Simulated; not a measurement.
# Co3In3Tm3, PBE: a self-consistent calculation at fixed positions

Program: an electronic-structure code (development build), plane waves with its own PAW datasets. The cell is a known structure type with other elements put in, then strained and with its atoms displaced. It was generated, and needn't be a real material.

## Input

Lengths are in Å, energies in eV and positions fractional. Keys for the starting density, mixing and convergence are left out.

```yaml
crystal:
  lattice:
    - [3.73678, 6.47742, -0.001119]
    - [-3.731592, 6.474425, 0.001744]
    - [-0.001458, 0.000184, 3.805717]
  atoms:
    - { symbol: Co, position: [0.988971, 0.004405, 0.551906] }
    - { symbol: In, position: [0.752487, 0.26754, 0.013058] }
    - { symbol: In, position: [0.253216, 0.980135, 0.980556] }
    - { symbol: In, position: [0.99195, 0.773328, 0.008829] }
    - { symbol: Tm, position: [0.400798, 0.615634, 0.523192] }
    - { symbol: Tm, position: [0.601218, 0.983396, 0.453991] }
    - { symbol: Tm, position: [0.970359, 0.410742, 0.520424] }
    - { symbol: Co, position: [0.333057, 0.341414, 0.961433] }
    - { symbol: Co, position: [0.639597, 0.68978, 0.934284] }
kpoints:
  mp_grid: { grid: [3, 3, 5], shift: [0.0, 0.5, 0.5] }
magnetization:
  spin_polarized: false
scf:
  occupations: { method: fermi_dirac }
  lower_state_search: "off"
hamiltonian:
  pseudopotentials: { kind: paw }
  xc: pbe
basis:
  ecutwfc: 420
```

## Result

- Free energy: -70906.6806 eV per cell, -7878.5201 eV per atom (its zero depends on the PAW datasets)
- Energy extrapolated to zero smearing: -70906.0337 eV per cell
- Valence electrons: 159
- k-points at the start of the run: 23
- Spin: not polarised

Electrons near each atom are the smooth valence density's integral over a sphere (radii in Å: Co 1.39, In 1.40, Tm 1.40). The spheres may overlap, only waves up to 11 Å⁻¹ are summed, and the values aren't ionic charges.

| Atom | Electrons |
|---|---|
| Co 1 | 16.80 |
| In 2 | 11.61 |
| In 3 | 11.67 |
| In 4 | 11.63 |
| Tm 5 | 20.98 |
| Tm 6 | 20.91 |
| Tm 7 | 20.90 |
| Co 8 | 16.30 |
| Co 9 | 16.62 |

Long-wave Fourier components of the smooth valence density, as its integral over the cell times exp(-iG·r), in electrons:

| h k l | d, Å | Re | Im |
|---|---|---|---|
| 1 1 0 | 6.476 | 2.07 | -6.32 |
| 1 0 0 | 6.472 | -4.14 | 4.20 |
| 0 1 0 | 6.468 | 0.58 | 7.30 |
| 0 0 1 | 3.806 | -12.0 | 13.2 |
| 2 1 0 | 3.739 | 15.4 | -18.4 |
| 1 2 0 | 3.736 | 9.54 | 19.2 |
| 1 -1 0 | 3.734 | 7.04 | 23.5 |
| 1 0 -1 | 3.281 | -12.5 | -7.84 |
| 1 1 1 | 3.281 | 2.06 | 8.67 |
| 0 1 1 | 3.281 | -7.79 | -8.69 |
| 1 1 -1 | 3.281 | -12.2 | -0.51 |
| 1 0 1 | 3.280 | -4.77 | -2.40 |
| 0 1 -1 | 3.279 | -2.81 | 4.73 |
| 2 2 0 | 3.238 | 15.6 | -2.05 |

This state isn't known to be the ground state.
